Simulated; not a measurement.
# Yb2As2Te2, BLYP: a self-consistent calculation at fixed positions

Program: an electronic-structure code (development build), plane waves with its own PAW datasets. The cell is a known structure type with other elements put in, at an estimated volume. It was generated, and needn't be a real material.

## Input

Lengths are in Å, energies in eV and positions fractional. Keys for the starting density, mixing and convergence are left out.

```yaml
crystal:
  lattice:
    - [0.0, 4.14366548, 0.0]
    - [4.14366548, 0.0, 0.0]
    - [2.07183274, 2.07183274, -8.88186455]
  atoms:
    - { symbol: Yb, position: [0.123, 0.123, 0.754], spin: 1.0 }
    - { symbol: Yb, position: [0.877, 0.877, 0.246], spin: 1.0 }
    - { symbol: As, position: [0.5, 0.0, 0.0] }
    - { symbol: As, position: [0.0, 0.5, 0.0] }
    - { symbol: Te, position: [0.3123, 0.3123, 0.3754] }
    - { symbol: Te, position: [0.6877, 0.6877, 0.6246] }
kpoints:
  mp_grid: { grid: [5, 5, 2], shift: [0.5, 0.5, 0.0] }
magnetization:
  spin_polarized: true
scf:
  occupations: { method: fermi_dirac }
  lower_state_search: "off"
hamiltonian:
  pseudopotentials: { kind: paw }
  xc: blyp
basis:
  ecutwfc: 420
```

## Result

- Free energy: -51369.3172 eV per cell, -8561.5529 eV per atom (its zero depends on the PAW datasets)
- Energy extrapolated to zero smearing: -51369.1701 eV per cell
- Valence electrons: 110
- k-points at the start of the run: 18
- Spin: collinear, with every site's spin moment under 0.01 μB

Electrons near each atom are the smooth valence density's integral over a sphere (radii in Å: Yb 1.40, As 1.40, Te 1.40). The spheres may overlap, only waves up to 11 Å⁻¹ are summed, and the values aren't ionic charges.

| Atom | Electrons |
|---|---|
| Yb 1 | 22.04 |
| Yb 2 | 22.04 |
| As 3 | 13.96 |
| As 4 | 13.96 |
| Te 5 | 14.18 |
| Te 6 | 14.18 |

Long-wave Fourier components of the smooth valence density, as its integral over the cell times exp(-iG·r), in electrons:

| h k l | d, Å | Re | Im |
|---|---|---|---|
| 0 0 1 | 8.882 | 8.41 | 0.00 |
| 0 0 2 | 4.441 | -14.7 | 0.00 |
| 0 1 0 | 4.035 | 18.2 | 0.00 |
| 0 1 1 | 4.035 | 18.2 | 0.00 |
| 1 0 0 | 4.035 | 18.2 | 0.00 |
| 1 0 1 | 4.035 | 18.2 | 0.00 |
| 0 1 2 | 3.395 | -4.58 | 0.00 |
| 0 1 -1 | 3.395 | -4.59 | 0.00 |
| 1 0 2 | 3.395 | -4.58 | 0.00 |
| 1 0 -1 | 3.395 | -4.59 | 0.00 |
| 0 0 3 | 2.961 | 30.3 | 0.00 |
| 1 1 1 | 2.930 | 30.8 | 0.00 |
| 1 -1 0 | 2.930 | 30.8 | 0.00 |
| 1 1 0 | 2.783 | -30.8 | 0.00 |

This state isn't known to be the ground state.
